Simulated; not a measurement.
# Cu2Al2Br8, a composed functional +U: a self-consistent calculation at fixed positions

Program: an electronic-structure code (development build), plane waves with its own PAW datasets. The cell is a slab in vacuum. It was generated, and needn't be a real material.

## Input

Lengths are in Å, energies in eV and positions fractional. Keys for the starting density, mixing and convergence are left out.

```yaml
crystal:
  lattice:
    - [5.622245, 0.0, 0.0]
    - [-0.065078, -5.615033, 0.0]
    - [0.0, 0.0, 26.21492893]
  atoms:
    - { symbol: Cu, position: [0.504669, 0.515396, 0.52600188] }
    - { symbol: Cu, position: [0.520227, 0.533699, 0.32424273] }
    - { symbol: Al, position: [0.971687, 0.513474, 0.4272872] }
    - { symbol: Al, position: [0.467598, 0.00156, 0.61888336] }
    - { symbol: Br, position: [0.239278, 0.731725, 0.47565927] }
    - { symbol: Br, position: [0.242825, 0.213437, 0.57350415] }
    - { symbol: Br, position: [0.758172, 0.250907, 0.46825469] }
    - { symbol: Br, position: [0.735893, 0.745834, 0.57300476] }
    - { symbol: Br, position: [0.793609, 0.75811, 0.37821093] }
    - { symbol: Br, position: [0.754321, 0.202241, 0.67575728] }
    - { symbol: Br, position: [0.223467, 0.257222, 0.3773455] }
    - { symbol: Br, position: [0.301496, 0.787529, 0.66640742] }
kpoints:
  mp_grid: { grid: [3, 3, 1], shift: [0.5, 0.5, 0.0] }
magnetization:
  spin_polarized: false
scf:
  occupations: { method: cold, width: 0.0306 }
  lower_state_search: "off"
hamiltonian:
  pseudopotentials: { kind: paw }
  xc: { exchange: { b88: 0.54, rpbe: 0.46 }, correlation: pbe }
  hubbard:
    projectors: all-electron-ortho-atomic
    sites: [{ species: Cu, l: d, u_eff: 1.34 }]
efield:
  axis: 3
  dipole_correction: true
basis:
  ecutwfc: 420
```

## Result

- Free energy: -36689.8891 eV per cell, -3057.4908 eV per atom (its zero depends on the PAW datasets)
- Energy extrapolated to zero smearing: -36689.8887 eV per cell
- Valence electrons: 100
- k-points at the start of the run: 5
- Spin: not polarised

Electrons near each atom are the smooth valence density's integral over a sphere (radii in Å: Cu 1.40, Al 1.40, Br 1.40). The spheres may overlap, only waves up to 11 Å⁻¹ are summed, and the values aren't ionic charges.

| Atom | Electrons |
|---|---|
| Cu 1 | 18.67 |
| Cu 2 | 18.07 |
| Al 3 | 2.75 |
| Al 4 | 3.08 |
| Br 5 | 6.21 |
| Br 6 | 6.27 |
| Br 7 | 6.23 |
| Br 8 | 6.26 |
| Br 9 | 6.24 |
| Br 10 | 6.04 |
| Br 11 | 6.10 |
| Br 12 | 6.31 |

Eigenvalues of the Hubbard occupation matrices (for one spin):

- Cu 1 3d: 0.97 0.99 0.99 0.99 1.00
- Cu 2 3d: 0.98 1.00 1.00 1.00 1.00

Long-wave Fourier components of the smooth valence density, as its integral over the cell times exp(-iG·r), in electrons:

| h k l | d, Å | Re | Im |
|---|---|---|---|
| 0 0 1 | 26.215 | -74.5 | -6.72 |
| 0 0 2 | 13.107 | 22.2 | 4.53 |
| 0 0 3 | 8.738 | 10.7 | 6.81 |
| 0 0 4 | 6.554 | -4.20 | -18.4 |
| 1 0 0 | 5.622 | -33.4 | 2.79 |
| 0 1 0 | 5.615 | -30.9 | 5.60 |
| 1 0 1 | 5.497 | 25.1 | 6.12 |
| 1 0 -1 | 5.497 | 21.3 | -8.56 |
| 0 1 1 | 5.490 | 26.0 | 13.4 |
| 0 1 -1 | 5.490 | 20.5 | -21.2 |
| 0 0 5 | 5.243 | -19.7 | 20.5 |
| 1 0 2 | 5.167 | -6.54 | -2.80 |
| 1 0 -2 | 5.167 | -1.60 | -0.10 |
| 0 1 2 | 5.161 | -10.0 | -13.8 |

This state isn't known to be the ground state.
